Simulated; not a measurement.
# V3Cl6, a composed functional: a self-consistent calculation at fixed positions

Program: an electronic-structure code (development build), plane waves with its own PAW datasets. The cell is a slab in vacuum. It was generated, and needn't be a real material.

## Input

Lengths are in Å, energies in eV and positions fractional. Keys for the starting density, mixing and convergence are left out.

```yaml
crystal:
  lattice:
    - [3.509618, 0.0, 0.0]
    - [0.125796, 5.840276, 0.0]
    - [0.0, 0.0, 25.19688533]
  atoms:
    - { symbol: V, position: [0.415597, 0.014683, 0.41323358], spin: 2.0 }
    - { symbol: V, position: [0.929498, 0.039506, 0.53553754], spin: -2.0 }
    - { symbol: V, position: [0.400022, 0.05951, 0.66265672], spin: 2.0 }
    - { symbol: Cl, position: [0.423837, 0.228668, 0.33734328] }
    - { symbol: Cl, position: [0.92163, 0.275124, 0.45453423] }
    - { symbol: Cl, position: [0.480246, 0.297918, 0.57425316] }
    - { symbol: Cl, position: [0.883539, 0.737179, 0.37520722] }
    - { symbol: Cl, position: [0.45465, 0.783538, 0.49838773] }
    - { symbol: Cl, position: [0.989644, 0.803725, 0.61718912] }
kpoints:
  mp_grid: { grid: [5, 3, 1], shift: [0.5, 0.5, 0.0] }
magnetization:
  spin_polarized: true
scf:
  occupations: { method: gaussian, width: 0.0172 }
hamiltonian:
  pseudopotentials: { kind: paw }
  xc: { exchange: r2scan, correlation: pbe }
efield:
  axis: 3
  dipole_correction: true
basis:
  ecutwfc: 500
```

## Result

- Free energy: -15263.0700 eV per cell, -1695.8967 eV per atom (its zero depends on the PAW datasets)
- Energy extrapolated to zero smearing: -15263.0697 eV per cell
- Valence electrons: 81
- k-points at the start of the run: 8
- Spin: collinear
- Total spin moment of the cell: about 3.0 μB

Electrons near each atom are the smooth valence density's integral over a sphere (radii in Å: V 1.40, Cl 1.28). The spheres may overlap, only waves up to 11 Å⁻¹ are summed, and the values aren't ionic charges. The spin moments are the program's own, from other spheres that don't overlap.

| Atom | Electrons | Spin moment, μB |
|---|---|---|
| V 1 | 11.80 | 1.81 |
| V 2 | 12.00 | -2.39 |
| V 3 | 11.66 | 2.69 |
| Cl 4 | 6.19 | -0.09 |
| Cl 5 | 6.29 | -0.01 |
| Cl 6 | 6.30 | -0.01 |
| Cl 7 | 6.19 | -0.03 |
| Cl 8 | 6.31 | -0.01 |
| Cl 9 | 6.31 | 0.02 |

Long-wave Fourier components of the smooth valence density, as the integral over the cell of the density times exp(-iG·r), in electrons:

| h k l | d, Å | Re | Im |
|---|---|---|---|
| 0 0 1 | 25.197 | -63.7 | 2.04 |
| 0 0 2 | 12.598 | 25.3 | -1.08 |
| 0 0 3 | 8.399 | 6.48 | -2.08 |
| 0 0 4 | 6.299 | -14.8 | 3.49 |
| 0 1 0 | 5.840 | 33.1 | -8.06 |
| 0 1 1 | 5.689 | -25.5 | 11.2 |
| 0 1 -1 | 5.689 | -25.7 | -0.60 |
| 0 1 2 | 5.299 | 8.52 | -5.04 |
| 0 1 -2 | 5.299 | 9.81 | 4.55 |
| 0 0 5 | 5.039 | 4.99 | -0.13 |
| 0 1 3 | 4.795 | 5.01 | -3.84 |
| 0 1 -3 | 4.795 | 2.23 | 1.11 |
| 0 1 4 | 4.283 | -7.10 | 6.50 |
| 0 1 -4 | 4.283 | -3.97 | -9.33 |

This state isn't known to be the ground state.
